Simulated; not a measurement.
# S15ReTl8Au4P4, revPBE: a self-consistent calculation at fixed positions

Program: an electronic-structure code (development build), plane waves with its own PAW datasets. The cell is a crystal's, with a point defect. It was generated, and needn't be a real material.

## Input

Lengths are in Å, energies in eV and positions fractional. Keys for the starting density, mixing and convergence are left out.

```yaml
crystal:
  lattice:
    - [6.936675, 0.180076, -9.11697]
    - [0.043281, 6.61991, -0.097546]
    - [5.791404, -0.096239, 9.164817]
  atoms:
    - { symbol: S, position: [0.320726, 0.494866, 0.552103] }
    - { symbol: S, position: [0.820937, 0.483011, 0.054756] }
    - { symbol: S, position: [0.175312, 0.988808, 0.944244] }
    - { symbol: S, position: [0.672319, 0.981493, 0.443197] }
    - { symbol: S, position: [0.175534, 0.505946, 0.944711] }
    - { symbol: S, position: [0.670708, 0.512511, 0.437778] }
    - { symbol: S, position: [0.327454, 0.014556, 0.562241] }
    - { symbol: Re, position: [0.826659, 0.012659, 0.050249] }
    - { symbol: Tl, position: [0.138079, 0.246053, 0.29437] }
    - { symbol: Tl, position: [0.634073, 0.248939, 0.786713] }
    - { symbol: Tl, position: [0.366599, 0.748271, 0.208949] }
    - { symbol: Tl, position: [0.865982, 0.755474, 0.713503] }
    - { symbol: S, position: [0.399168, 0.242783, 0.909215] }
    - { symbol: S, position: [0.899615, 0.240948, 0.40802] }
    - { symbol: S, position: [0.103635, 0.750694, 0.593322] }
    - { symbol: S, position: [0.604542, 0.757305, 0.097156] }
    - { symbol: Au, position: [0.004549, 0.493804, 0.000769] }
    - { symbol: Au, position: [0.500265, 0.495502, 0.502764] }
    - { symbol: Au, position: [0.001758, 0.000342, 0.997378] }
    - { symbol: Au, position: [0.50298, 0.006824, 0.505639] }
    - { symbol: P, position: [0.281843, 0.250205, 0.006718] }
    - { symbol: P, position: [0.777149, 0.253642, 0.506768] }
    - { symbol: P, position: [0.224835, 0.747254, 0.495341] }
    - { symbol: P, position: [0.724696, 0.743212, 0.9923] }
    - { symbol: Tl, position: [0.120751, 0.244282, 0.66522] }
    - { symbol: Tl, position: [0.621319, 0.244427, 0.167756] }
    - { symbol: Tl, position: [0.376008, 0.751843, 0.827834] }
    - { symbol: Tl, position: [0.870379, 0.753412, 0.33466] }
    - { symbol: S, position: [0.353196, 0.247409, 0.197939] }
    - { symbol: S, position: [0.857706, 0.251338, 0.704105] }
    - { symbol: S, position: [0.142175, 0.748963, 0.296794] }
    - { symbol: S, position: [0.641089, 0.752954, 0.79385] }
kpoints:
  mp_grid: { grid: [2, 3, 2], shift: [0.0, 0.0, 0.5] }
magnetization:
  spin_polarized: false
scf:
  occupations: { method: cold, width: 0.087 }
  lower_state_search: "off"
hamiltonian:
  pseudopotentials: { kind: paw }
  xc: revpbe
basis:
  ecutwfc: 420
```

## Result

- Free energy: -171757.1246 eV per cell, -5367.4101 eV per atom (its zero depends on the PAW datasets)
- Energy extrapolated to zero smearing: -171757.1214 eV per cell
- Valence electrons: 305
- k-points at the start of the run: 6
- Spin: not polarised

Electrons near each atom are the smooth valence density's integral over a sphere (radii in Å: S 1.32, Re 1.40, Tl 1.40, Au 1.40, P 1.39). The spheres may overlap, only waves up to 11 Å⁻¹ are summed, and the values aren't ionic charges.

| Atom | Electrons |
|---|---|
| S 1 | 5.68 |
| S 2 | 5.55 |
| S 3 | 5.56 |
| S 4 | 5.49 |
| S 5 | 5.63 |
| S 6 | 5.54 |
| S 7 | 5.50 |
| Re 8 | 13.84 |
| Tl 9 | 11.14 |
| Tl 10 | 11.16 |
| Tl 11 | 11.14 |
| Tl 12 | 11.15 |
| S 13 | 5.50 |
| S 14 | 5.42 |
| S 15 | 5.44 |
| S 16 | 5.38 |
| Au 17 | 17.92 |
| Au 18 | 17.94 |
| Au 19 | 18.17 |
| Au 20 | 17.97 |
| P 21 | 5.84 |
| P 22 | 5.51 |
| P 23 | 5.73 |
| P 24 | 5.94 |
| Tl 25 | 11.16 |
| Tl 26 | 11.16 |
| Tl 27 | 11.16 |
| Tl 28 | 11.16 |
| S 29 | 5.55 |
| S 30 | 5.45 |
| S 31 | 5.44 |
| S 32 | 5.42 |

Long-wave Fourier components of the smooth valence density, as the integral over the cell of the density times exp(-iG·r), in electrons:

| h k l | d, Å | Re | Im |
|---|---|---|---|
| 1 0 0 | 10.731 | 3.16 | 7.22 |
| 0 0 1 | 10.158 | 7.59 | -1.00 |
| 1 0 -1 | 9.140 | 47.4 | 7.42 |
| 0 1 0 | 6.617 | 10.3 | -2.44 |
| 1 0 1 | 6.353 | 46.1 | 4.96 |
| 1 1 0 | 5.701 | 3.71 | 7.52 |
| 2 0 -1 | 5.624 | -5.43 | 3.13 |
| 1 -1 0 | 5.566 | 4.02 | 7.90 |
| 0 1 -1 | 5.563 | 7.63 | 0.60 |
| 0 1 1 | 5.526 | 7.12 | -1.56 |
| 1 1 -1 | 5.437 | -4.08 | 5.34 |
| 1 0 -2 | 5.373 | 1.26 | 3.58 |
| 2 0 0 | 5.366 | 21.7 | 4.16 |
| 1 -1 -1 | 5.287 | 4.36 | 9.17 |

This state isn't known to be the ground state.
